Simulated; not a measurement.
# Ir3Hf, PBE: a self-consistent calculation at fixed positions

Program: an electronic-structure code (development build), plane waves with its own PAW datasets. The cell matches entry 1537853 of the Crystallography Open Database, at 0.987 times its volume per atom.

## Input

Lengths are in Å, energies in eV and positions fractional. Keys for the starting density, mixing and convergence are left out.

```yaml
crystal:
  lattice:
    - [3.91716, 0.0, 0.0]
    - [0.0, 3.91716, 0.0]
    - [0.0, 0.0, 3.91716]
  atoms:
    - { symbol: Ir, position: [0.0, 0.5, 0.5] }
    - { symbol: Ir, position: [0.5, 0.0, 0.5] }
    - { symbol: Ir, position: [0.5, 0.5, 0.0] }
    - { symbol: Hf, position: [0.0, 0.0, 0.0] }
kpoints:
  mp_grid: { grid: [5, 5, 5], shift: [0.0, 0.0, 0.0] }
magnetization:
  spin_polarized: false
scf:
  occupations: { method: fermi_dirac }
  lower_state_search: "off"
hamiltonian:
  pseudopotentials: { kind: paw }
  xc: pbe
basis:
  ecutwfc: 420
```

## Result

- Free energy: -51530.3477 eV per cell, -12882.5869 eV per atom (its zero depends on the PAW datasets)
- Energy extrapolated to zero smearing: -51530.3088 eV per cell
- Valence electrons: 77
- k-points at the start of the run: 10
- Spin: not polarised

Electrons near each atom are the smooth valence density's integral over a sphere (radii in Å: Ir 1.40, Hf 1.40). The spheres may overlap, only waves up to 11 Å⁻¹ are summed, and the values aren't ionic charges.

| Atom | Electrons |
|---|---|
| Ir 1 | 16.21 |
| Ir 2 | 16.21 |
| Ir 3 | 16.21 |
| Hf 4 | 24.41 |

Long-wave Fourier components of the smooth valence density, as its integral over the cell times exp(-iG·r), in electrons:

| h k l | d, Å | Re | Im |
|---|---|---|---|
| 0 0 1 | 3.917 | 7.92 | 0.00 |
| 0 1 0 | 3.917 | 7.92 | 0.00 |
| 1 0 0 | 3.917 | 7.92 | 0.00 |
| 0 1 1 | 2.770 | 7.31 | 0.00 |
| 0 1 -1 | 2.770 | 7.31 | 0.00 |
| 1 0 1 | 2.770 | 7.31 | 0.00 |
| 1 0 -1 | 2.770 | 7.31 | 0.00 |
| 1 1 0 | 2.770 | 7.31 | 0.00 |
| 1 -1 0 | 2.770 | 7.31 | 0.00 |
| 1 1 1 | 2.262 | 34.7 | 0.00 |
| 1 1 -1 | 2.262 | 34.7 | 0.00 |
| 1 -1 1 | 2.262 | 34.7 | 0.00 |
| 1 -1 -1 | 2.262 | 34.7 | 0.00 |
| 0 0 2 | 1.959 | 28.1 | 0.00 |

This state isn't known to be the ground state.
